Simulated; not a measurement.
# TiNaSe2, PBE: a self-consistent calculation at fixed positions

Program: an electronic-structure code (development build), plane waves with its own PAW datasets. The cell is a known structure type with other elements put in, then strained and with its atoms displaced. It was generated, and needn't be a real material.

## Input

Lengths are in Å, energies in eV and positions fractional. Keys for the starting density, mixing and convergence are left out.

```yaml
crystal:
  lattice:
    - [1.736879, 3.009828, -0.022878]
    - [-1.750387, 3.017626, -0.021751]
    - [-1.748112, 0.957517, 6.950953]
  atoms:
    - { symbol: Ti, position: [0.001902, 0.992011, 0.998887] }
    - { symbol: Na, position: [0.499459, 0.979622, 0.502966] }
    - { symbol: Se, position: [0.258257, 0.466934, 0.82299] }
    - { symbol: Se, position: [0.733209, 0.539351, 0.17929] }
kpoints:
  mp_grid: { grid: [6, 6, 3], shift: [0.0, 0.5, 0.0] }
magnetization:
  spin_polarized: false
scf:
  occupations: { method: fermi_dirac }
  lower_state_search: "off"
hamiltonian:
  pseudopotentials: { kind: paw }
  xc: pbe
basis:
  ecutwfc: 420
```

## Result

- Free energy: -14927.0648 eV per cell, -3731.7662 eV per atom (its zero depends on the PAW datasets)
- Energy extrapolated to zero smearing: -14927.0197 eV per cell
- Valence electrons: 53
- k-points at the start of the run: 54
- Spin: not polarised

Electrons near each atom are the smooth valence density's integral over a sphere (radii in Å: Ti 1.40, Na 1.40, Se 1.40). The spheres may overlap, only waves up to 11 Å⁻¹ are summed, and the values aren't ionic charges.

| Atom | Electrons |
|---|---|
| Ti 1 | 11.72 |
| Na 2 | 8.28 |
| Se 3 | 15.49 |
| Se 4 | 15.45 |

Long-wave Fourier components of the smooth valence density, as its integral over the cell times exp(-iG·r), in electrons:

| h k l | d, Å | Re | Im |
|---|---|---|---|
| 0 0 1 | 6.957 | 15.4 | 0.13 |
| 0 0 2 | 3.479 | 0.27 | 0.06 |
| 0 1 1 | 2.990 | -4.10 | -0.17 |
| 1 1 0 | 2.989 | -2.47 | -0.61 |
| 1 0 0 | 2.978 | -1.00 | -0.16 |
| 0 1 0 | 2.910 | -7.23 | 1.63 |
| 1 0 -1 | 2.901 | -6.22 | -0.68 |
| 1 1 1 | 2.884 | -6.75 | 1.07 |
| 1 1 -1 | 2.626 | 29.2 | 1.38 |
| 0 1 2 | 2.609 | 28.2 | 0.46 |
| 1 0 1 | 2.600 | 29.8 | 0.20 |
| 0 1 -1 | 2.457 | -11.7 | -0.46 |
| 1 0 -2 | 2.452 | -13.7 | -0.98 |
| 1 1 2 | 2.426 | -12.7 | -0.15 |

This state isn't known to be the ground state.
